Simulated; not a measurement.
# Bi4Fe4O12, PBE +U: a self-consistent calculation at fixed positions

Program: an electronic-structure code (development build), plane waves with its own PAW datasets. The cell matches entry 4336776 of the Crystallography Open Database, at 1.039 times its volume per atom.

## Input

Lengths are in Å, energies in eV and positions fractional. Keys for the starting density, mixing and convergence are left out.

```yaml
crystal:
  lattice:
    - [2.82141165, 1.62893994, 4.6705454]
    - [-2.82141165, 1.62893994, 4.6705454]
    - [0.0, -6.51578003, 9.34109079]
  atoms:
    - { symbol: Bi, position: [0.0, 0.0, 0.0] }
    - { symbol: Bi, position: [0.0, 0.0, 0.5] }
    - { symbol: Bi, position: [0.5, 0.5, 0.25] }
    - { symbol: Bi, position: [0.5, 0.5, 0.75] }
    - { symbol: Fe, position: [0.2205, 0.2205, 0.11025] }
    - { symbol: Fe, position: [0.2205, 0.2205, 0.61025] }
    - { symbol: Fe, position: [0.7205, 0.7205, 0.36025] }
    - { symbol: Fe, position: [0.7205, 0.7205, 0.86025] }
    - { symbol: O, position: [0.3974, 0.5244, 0.4665] }
    - { symbol: O, position: [0.3974, 0.5244, 0.9665] }
    - { symbol: O, position: [0.933, 0.3974, 0.2622] }
    - { symbol: O, position: [0.933, 0.3974, 0.7622] }
    - { symbol: O, position: [0.5244, 0.933, 0.1987] }
    - { symbol: O, position: [0.5244, 0.933, 0.6987] }
    - { symbol: O, position: [0.433, 0.0244, 0.4487] }
    - { symbol: O, position: [0.433, 0.0244, 0.9487] }
    - { symbol: O, position: [0.0244, 0.8974, 0.2165] }
    - { symbol: O, position: [0.0244, 0.8974, 0.7165] }
    - { symbol: O, position: [0.8974, 0.433, 0.0122] }
    - { symbol: O, position: [0.8974, 0.433, 0.5122] }
kpoints:
  mp_grid: { grid: [4, 4, 2], shift: [0.5, 0.5, 0.5] }
magnetization:
  spin_polarized: true
scf:
  occupations: { method: methfessel_paxton, width: 0.0127 }
hamiltonian:
  pseudopotentials: { kind: paw }
  xc: pbe
  hubbard:
    projectors: all-electron-ortho-atomic
    sites:
      - { species: Fe, l: d, u_eff: 4.55 }
      - { species: O, l: p, u_eff: 4.74 }
basis:
  ecutwfc: 420
```

## Result

- Free energy: -74283.5739 eV per cell, -3714.1787 eV per atom (its zero depends on the PAW datasets)
- Energy extrapolated to zero smearing: -74283.5739 eV per cell
- Valence electrons: 196
- k-points at the start of the run: 16 (the crystal's symmetry wasn't imposed)
- Spin: collinear
- Total spin moment of the cell: about 0.0 μB

Electrons near each atom are the smooth valence density's integral over a sphere (radii in Å: Bi 1.40, Fe 1.40, O 0.95). The spheres may overlap, only waves up to 11 Å⁻¹ are summed, and the values aren't ionic charges. The spin moments are the program's own, from other spheres that don't overlap.

| Atom | Electrons | Spin moment, μB |
|---|---|---|
| Bi 1 | 12.54 | 0.00 |
| Bi 2 | 12.54 | 0.00 |
| Bi 3 | 12.54 | 0.00 |
| Bi 4 | 12.54 | 0.00 |
| Fe 5 | 15.56 | -3.99 |
| Fe 6 | 15.56 | -3.99 |
| Fe 7 | 15.56 | 3.99 |
| Fe 8 | 15.56 | 3.99 |
| O 9 | 5.75 | -0.05 |
| O 10 | 5.75 | -0.05 |
| O 11 | 5.75 | -0.05 |
| O 12 | 5.75 | -0.05 |
| O 13 | 5.75 | -0.05 |
| O 14 | 5.75 | -0.05 |
| O 15 | 5.75 | 0.05 |
| O 16 | 5.75 | 0.05 |
| O 17 | 5.75 | 0.05 |
| O 18 | 5.75 | 0.05 |
| O 19 | 5.75 | 0.05 |
| O 20 | 5.75 | 0.05 |

Long-wave Fourier components of the smooth valence density, as its integral over the cell times exp(-iG·r), in electrons:

| h k l | d, Å | Re | Im |
|---|---|---|---|
| 0 1 2 | 4.008 | -19.3 | -32.2 |
| 1 0 2 | 4.008 | -19.3 | -32.2 |
| 1 1 0 | 4.008 | -19.3 | -32.2 |
| 1 1 4 | 2.847 | 52.4 | 16.7 |
| 1 2 2 | 2.847 | 52.4 | 16.7 |
| 2 1 2 | 2.847 | 52.4 | 16.7 |
| 1 0 -2 | 2.821 | 52.4 | 0.00 |
| 0 1 -2 | 2.821 | 52.4 | 0.00 |
| 1 -1 0 | 2.821 | 52.4 | 0.00 |
| 0 1 4 | 2.415 | -18.1 | 13.9 |
| 1 0 4 | 2.415 | 18.1 | -13.9 |
| 0 2 2 | 2.415 | 18.1 | -13.9 |
| 2 0 2 | 2.415 | -18.1 | 13.9 |
| 1 2 0 | 2.415 | -18.1 | 13.9 |

This state isn't known to be the ground state.
